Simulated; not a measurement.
# K2PtCl6, PBE: a self-consistent calculation at fixed positions

Program: an electronic-structure code (development build), plane waves with its own PAW datasets. The cell matches entry 2105524 of the Crystallography Open Database, at 1.028 times its volume per atom.

## Input

Lengths are in Å, energies in eV and positions fractional. Keys for the starting density, mixing and convergence are left out.

```yaml
crystal:
  lattice:
    - [0.0, 4.916645, 4.916645]
    - [4.916645, 0.0, 4.916645]
    - [4.916645, 4.916645, 0.0]
  atoms:
    - { symbol: K, position: [0.25, 0.25, 0.25] }
    - { symbol: K, position: [0.75, 0.75, 0.75] }
    - { symbol: Pt, position: [0.0, 0.0, 0.0] }
    - { symbol: Cl, position: [0.76257, 0.23743, 0.23743] }
    - { symbol: Cl, position: [0.23743, 0.76257, 0.23743] }
    - { symbol: Cl, position: [0.23743, 0.76257, 0.76257] }
    - { symbol: Cl, position: [0.76257, 0.23743, 0.76257] }
    - { symbol: Cl, position: [0.23743, 0.23743, 0.76257] }
    - { symbol: Cl, position: [0.76257, 0.76257, 0.23743] }
kpoints:
  mp_grid: { grid: [3, 3, 3], shift: [0.0, 0.0, 0.0] }
magnetization:
  spin_polarized: false
scf:
  occupations: { method: fermi_dirac }
  lower_state_search: "off"
hamiltonian:
  pseudopotentials: { kind: paw }
  xc: pbe
basis:
  ecutwfc: 420
```

## Result

- Free energy: -22086.5481 eV per cell, -2454.0609 eV per atom (its zero depends on the PAW datasets)
- Energy extrapolated to zero smearing: -22086.5480 eV per cell
- Valence electrons: 78
- k-points at the start of the run: 4
- Spin: not polarised

Electrons near each atom are the smooth valence density's integral over a sphere (radii in Å: K 1.40, Pt 1.40, Cl 1.28). The spheres may overlap, only waves up to 11 Å⁻¹ are summed, and the values aren't ionic charges.

| Atom | Electrons |
|---|---|
| K 1 | 7.79 |
| K 2 | 7.79 |
| Pt 3 | 17.15 |
| Cl 4 | 6.23 |
| Cl 5 | 6.23 |
| Cl 6 | 6.23 |
| Cl 7 | 6.23 |
| Cl 8 | 6.23 |
| Cl 9 | 6.23 |

Long-wave Fourier components of the smooth valence density, as its integral over the cell times exp(-iG·r), in electrons:

| h k l | d, Å | Re | Im |
|---|---|---|---|
| 0 0 1 | 5.677 | 18.0 | 0.00 |
| 0 1 0 | 5.677 | 18.0 | 0.00 |
| 1 0 0 | 5.677 | 18.0 | 0.00 |
| 1 1 1 | 5.677 | 18.0 | 0.00 |
| 0 1 1 | 4.917 | 11.7 | 0.00 |
| 1 0 1 | 4.917 | 11.7 | 0.00 |
| 1 1 0 | 4.917 | 11.7 | 0.00 |
| 0 1 -1 | 3.477 | 15.0 | 0.00 |
| 1 0 -1 | 3.477 | 15.0 | 0.00 |
| 1 1 2 | 3.477 | 15.0 | 0.00 |
| 1 2 1 | 3.477 | 15.0 | 0.00 |
| 1 -1 0 | 3.477 | 15.0 | 0.00 |
| 2 1 1 | 3.477 | 15.0 | 0.00 |
| 0 1 2 | 2.965 | 10.1 | 0.00 |

This state isn't known to be the ground state.
